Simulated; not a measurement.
# Pt2Cs4Cl11Br, r2SCAN: a self-consistent calculation at fixed positions

Program: an electronic-structure code (development build), plane waves with its own PAW datasets. The cell is a crystal's, with a point defect. It was generated, and needn't be a real material.

## Input

Lengths are in Å, energies in eV and positions fractional. Keys for the starting density, mixing and convergence are left out.

```yaml
crystal:
  lattice:
    - [-5.09517, -0.034005, 5.209682]
    - [5.105708, 0.006306, 5.220219]
    - [0.040311, 10.28316, -0.0277]
  atoms:
    - { symbol: Pt, position: [0.005458, 0.002653, 0.994138] }
    - { symbol: Pt, position: [0.495117, 0.519533, 0.487562] }
    - { symbol: Cs, position: [0.008846, 0.53052, 0.243385] }
    - { symbol: Cs, position: [0.518349, 0.997074, 0.74427] }
    - { symbol: Cs, position: [0.00553, 0.496943, 0.751732] }
    - { symbol: Cs, position: [0.496979, 0.015683, 0.251214] }
    - { symbol: Cl, position: [0.285725, 0.704703, 0.521356] }
    - { symbol: Cl, position: [0.750329, 0.229219, 0.976229] }
    - { symbol: Cl, position: [0.99959, 0.988237, 0.247837] }
    - { symbol: Cl, position: [0.4709, 0.47081, 0.698323] }
    - { symbol: Cl, position: [0.210547, 0.781341, 0.009606] }
    - { symbol: Cl, position: [0.755586, 0.258639, 0.478332] }
    - { symbol: Br, position: [0.007369, 0.994521, 0.770777] }
    - { symbol: Cl, position: [0.507444, 0.507163, 0.269392] }
    - { symbol: Cl, position: [0.255479, 0.234682, 0.960575] }
    - { symbol: Cl, position: [0.718172, 0.729544, 0.511873] }
    - { symbol: Cl, position: [0.28986, 0.274071, 0.510071] }
    - { symbol: Cl, position: [0.738499, 0.788633, 0.030532] }
kpoints:
  mp_grid: { grid: [3, 3, 2], shift: [0.0, 0.0, 0.5] }
magnetization:
  spin_polarized: false
scf:
  occupations: { method: fermi_dirac }
  lower_state_search: "off"
hamiltonian:
  pseudopotentials: { kind: paw }
  xc: r2scan
basis:
  ecutwfc: 500
```

## Result

- Free energy: -62552.3027 eV per cell, -3475.1279 eV per atom (its zero depends on the PAW datasets)
- Energy extrapolated to zero smearing: -62552.2999 eV per cell
- Valence electrons: 156
- k-points at the start of the run: 9
- Spin: not polarised

Electrons near each atom are the smooth valence density's integral over a sphere (radii in Å: Pt 1.40, Cs 1.40, Cl 1.28, Br 1.40). The spheres may overlap, only waves up to 11 Å⁻¹ are summed, and the values aren't ionic charges.

| Atom | Electrons |
|---|---|
| Pt 1 | 16.98 |
| Pt 2 | 17.51 |
| Cs 3 | 6.69 |
| Cs 4 | 6.70 |
| Cs 5 | 6.69 |
| Cs 6 | 6.69 |
| Cl 7 | 6.54 |
| Cl 8 | 6.19 |
| Cl 9 | 6.16 |
| Cl 10 | 6.37 |
| Cl 11 | 6.35 |
| Cl 12 | 6.16 |
| Br 13 | 6.24 |
| Cl 14 | 6.31 |
| Cl 15 | 6.14 |
| Cl 16 | 6.28 |
| Cl 17 | 6.24 |
| Cl 18 | 6.13 |

Long-wave Fourier components of the smooth valence density, as its integral over the cell times exp(-iG·r), in electrons:

| h k l | d, Å | Re | Im |
|---|---|---|---|
| 0 0 1 | 10.283 | -2.16 | 0.60 |
| 0 1 0 | 7.300 | 0.45 | 1.58 |
| 1 0 0 | 7.285 | -3.16 | -1.57 |
| 1 0 -1 | 5.971 | 36.0 | -1.18 |
| 0 1 1 | 5.958 | 45.4 | -0.27 |
| 0 1 -1 | 5.947 | 36.5 | -2.74 |
| 1 0 1 | 5.918 | 42.7 | 1.43 |
| 1 1 0 | 5.215 | 28.2 | 4.13 |
| 0 0 2 | 5.141 | 27.7 | 1.96 |
| 1 -1 0 | 5.100 | 28.3 | 2.59 |
| 1 1 -1 | 4.661 | -1.19 | 3.72 |
| 1 1 1 | 4.641 | -2.48 | -0.98 |
| 1 -1 -1 | 4.583 | 0.28 | -4.72 |
| 1 -1 1 | 4.555 | -4.35 | -6.20 |

This state isn't known to be the ground state.
